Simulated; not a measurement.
# Cd6As4, r2SCAN: a self-consistent calculation at fixed positions

Program: an electronic-structure code (development build), plane waves with its own PAW datasets. The cell matches entry 5910128 of the Crystallography Open Database, at 1.004 times its volume per atom.

## Input

Lengths are in Å, energies in eV and positions fractional. Keys for the starting density, mixing and convergence are left out.

```yaml
crystal:
  lattice:
    - [2.82328982, 0.0, 0.0]
    - [0.0, 5.52643965, 0.0]
    - [0.0, 0.0, 11.47336928]
  atoms:
    - { symbol: Cd, position: [0.0, 0.5, 0.5] }
    - { symbol: Cd, position: [0.0, 0.5, 0.0] }
    - { symbol: Cd, position: [0.5, 0.0, 0.5] }
    - { symbol: Cd, position: [0.0, 0.0, 0.5] }
    - { symbol: Cd, position: [0.5, 0.0, 0.0] }
    - { symbol: Cd, position: [0.5, 0.5, 0.0] }
    - { symbol: As, position: [0.25, 0.25, 0.25] }
    - { symbol: As, position: [0.25, 0.75, 0.75] }
    - { symbol: As, position: [0.75, 0.75, 0.25] }
    - { symbol: As, position: [0.75, 0.25, 0.75] }
kpoints:
  mp_grid: { grid: [6, 3, 2], shift: [0.0, 0.0, 0.5] }
magnetization:
  spin_polarized: false
scf:
  occupations: { method: fermi_dirac, width: 0.1048 }
  lower_state_search: "off"
hamiltonian:
  pseudopotentials: { kind: paw }
  xc: r2scan
basis:
  ecutwfc: 500
```

## Result

- Free energy: -68864.8513 eV per cell, -6886.4851 eV per atom (its zero depends on the PAW datasets)
- Energy extrapolated to zero smearing: -68864.7778 eV per cell
- Valence electrons: 180
- k-points at the start of the run: 8
- Spin: not polarised

Electrons near each atom are the smooth valence density's integral over a sphere (radii in Å: Cd 1.40, As 1.40). The spheres may overlap, only waves up to 11 Å⁻¹ are summed, and the values aren't ionic charges.

| Atom | Electrons |
|---|---|
| Cd 1 | 18.92 |
| Cd 2 | 33.08 |
| Cd 3 | 33.08 |
| Cd 4 | 33.15 |
| Cd 5 | 18.92 |
| Cd 6 | 33.15 |
| As 7 | 13.80 |
| As 8 | 13.80 |
| As 9 | 13.80 |
| As 10 | 13.80 |

Long-wave Fourier components of the smooth valence density, as the integral over the cell of the density times exp(-iG·r), in electrons:

| h k l | d, Å | Re | Im |
|---|---|---|---|
| 0 0 2 | 5.737 | 53.1 | 0.00 |
| 0 1 1 | 4.979 | -33.8 | 0.00 |
| 0 1 -1 | 4.979 | -33.8 | 0.00 |
| 0 1 3 | 3.145 | -27.7 | 0.00 |
| 0 1 -3 | 3.145 | -27.7 | 0.00 |
| 0 0 4 | 2.868 | 117 | 0.00 |
| 0 2 0 | 2.763 | 38.0 | 0.00 |
| 1 0 1 | 2.741 | -25.2 | 0.00 |
| 1 0 -1 | 2.741 | -25.2 | 0.00 |
| 1 1 0 | 2.514 | -23.4 | 0.00 |
| 1 -1 0 | 2.514 | -23.4 | 0.00 |
| 0 2 2 | 2.490 | 105 | 0.00 |
| 0 2 -2 | 2.490 | 105 | 0.00 |
| 1 1 1 | 2.456 | 0.00 | 34.6 |

This state isn't known to be the ground state.
